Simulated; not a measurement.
# V2As2, r2SCAN: a self-consistent calculation at fixed positions

Program: an electronic-structure code (development build), plane waves with its own PAW datasets. The cell is a known structure type with other elements put in, at an estimated volume. It was generated, and needn't be a real material.

## Input

Lengths are in Å, energies in eV and positions fractional. Keys for the starting density, mixing and convergence are left out.

```yaml
crystal:
  lattice:
    - [2.59215996, 2.59215996, 0.0]
    - [-2.59215996, 2.59215996, 0.0]
    - [0.0, 0.0, 5.18431991]
  atoms:
    - { symbol: V, position: [0.0, 0.0, 0.0], spin: 2.0 }
    - { symbol: V, position: [0.5, 0.5, 0.5], spin: 2.0 }
    - { symbol: As, position: [0.0, 0.0, 0.5] }
    - { symbol: As, position: [0.5, 0.5, 0.0] }
kpoints:
  mp_grid: { grid: [5, 5, 4], shift: [0.5, 0.5, 0.5] }
magnetization:
  spin_polarized: true
scf:
  occupations: { method: fermi_dirac }
hamiltonian:
  pseudopotentials: { kind: paw }
  xc: r2scan
basis:
  ecutwfc: 500
```

## Result

- Free energy: -15564.9532 eV per cell, -3891.2383 eV per atom (its zero depends on the PAW datasets)
- Energy extrapolated to zero smearing: -15564.9002 eV per cell
- Valence electrons: 56
- k-points at the start of the run: 50 (the crystal's symmetry wasn't imposed)
- Spin: collinear
- Total spin moment of the cell: about 4.0 μB

Electrons near each atom are the smooth valence density's integral over a sphere (radii in Å: V 1.40, As 1.40). The spheres may overlap, only waves up to 11 Å⁻¹ are summed, and the values aren't ionic charges. The spin moments are the program's own, from other spheres that don't overlap.

| Atom | Electrons | Spin moment, μB |
|---|---|---|
| V 1 | 12.08 | 1.94 |
| V 2 | 12.08 | 1.94 |
| As 3 | 14.34 | -0.16 |
| As 4 | 14.34 | -0.16 |

Long-wave Fourier components of the smooth valence density, as the integral over the cell of the density times exp(-iG·r), in electrons:

| h k l | d, Å | Re | Im |
|---|---|---|---|
| 0 1 1 | 2.993 | -3.55 | 0.00 |
| 0 1 -1 | 2.993 | -3.55 | 0.00 |
| 1 0 1 | 2.993 | -3.55 | 0.00 |
| 1 0 -1 | 2.993 | -3.55 | 0.00 |
| 1 1 0 | 2.592 | 32.9 | 0.00 |
| 1 -1 0 | 2.592 | 33.0 | 0.00 |
| 0 0 2 | 2.592 | 33.0 | 0.00 |
| 0 2 0 | 1.833 | 23.3 | 0.00 |
| 2 0 0 | 1.833 | 23.3 | 0.00 |
| 1 1 2 | 1.833 | 23.3 | 0.00 |
| 1 1 -2 | 1.833 | 23.3 | 0.00 |
| 1 -1 2 | 1.833 | 23.3 | 0.00 |
| 1 -1 -2 | 1.833 | 23.3 | 0.00 |
| 1 2 1 | 1.563 | -2.60 | 0.00 |

This state isn't known to be the ground state.
